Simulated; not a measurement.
# Mo2Ag2La2, LDA: a self-consistent calculation at fixed positions

Program: an electronic-structure code (development build), plane waves with its own PAW datasets. The cell is a known structure type with other elements put in, at an estimated volume. It was generated, and needn't be a real material.

## Input

Lengths are in Å, energies in eV and positions fractional. Keys for the starting density, mixing and convergence are left out.

```yaml
crystal:
  lattice:
    - [2.23430977, 3.8699376, 0.0]
    - [-2.23430977, 3.8699376, 0.0]
    - [0.0, 0.0, 7.7408563]
  atoms:
    - { symbol: Mo, position: [0.3333, 0.3334, 0.4582] }
    - { symbol: Mo, position: [0.6666, 0.6667, 0.9582] }
    - { symbol: Ag, position: [0.3333, 0.3334, 0.0014] }
    - { symbol: Ag, position: [0.6666, 0.6667, 0.5014] }
    - { symbol: La, position: [0.0, 0.0, 0.25] }
    - { symbol: La, position: [0.0, 0.0, 0.75] }
kpoints:
  mp_grid: { grid: [5, 5, 3], shift: [0.0, 0.0, 0.0] }
magnetization:
  spin_polarized: false
scf:
  occupations: { method: fermi_dirac, width: 0.0207 }
hamiltonian:
  pseudopotentials: { kind: paw }
  xc: lda
basis:
  ecutwfc: 420
```

## Result

- Free energy: -36749.7687 eV per cell, -6124.9615 eV per atom (its zero depends on the PAW datasets)
- Energy extrapolated to zero smearing: -36749.7594 eV per cell
- Valence electrons: 88
- k-points at the start of the run: 24
- Spin: not polarised

Electrons near each atom are the smooth valence density's integral over a sphere (radii in Å: Mo 1.40, Ag 1.40, La 1.40). The spheres may overlap, only waves up to 11 Å⁻¹ are summed, and the values aren't ionic charges.

| Atom | Electrons |
|---|---|
| Mo 1 | 12.66 |
| Mo 2 | 12.66 |
| Ag 3 | 18.40 |
| Ag 4 | 18.40 |
| La 5 | 8.34 |
| La 6 | 8.34 |

Long-wave Fourier components of the smooth valence density, as its integral over the cell times exp(-iG·r), in electrons:

| h k l | d, Å | Re | Im |
|---|---|---|---|
| 0 0 2 | 3.870 | 34.4 | 9.13 |
| 0 1 0 | 3.870 | -12.8 | 0.01 |
| 1 0 0 | 3.870 | -12.8 | -0.01 |
| 1 1 0 | 3.870 | -12.7 | 0.00 |
| 0 1 1 | 3.462 | -4.18 | -9.19 |
| 0 1 -1 | 3.462 | 4.17 | -9.19 |
| 1 0 1 | 3.462 | -4.17 | -9.19 |
| 1 0 -1 | 3.462 | 4.18 | -9.19 |
| 1 1 1 | 3.462 | 4.18 | 9.19 |
| 1 1 -1 | 3.462 | -4.18 | 9.19 |
| 0 1 2 | 2.737 | -24.4 | -3.29 |
| 0 1 -2 | 2.737 | -24.4 | 3.30 |
| 1 0 2 | 2.737 | -24.4 | -3.30 |
| 1 0 -2 | 2.737 | -24.4 | 3.29 |

This state isn't known to be the ground state.
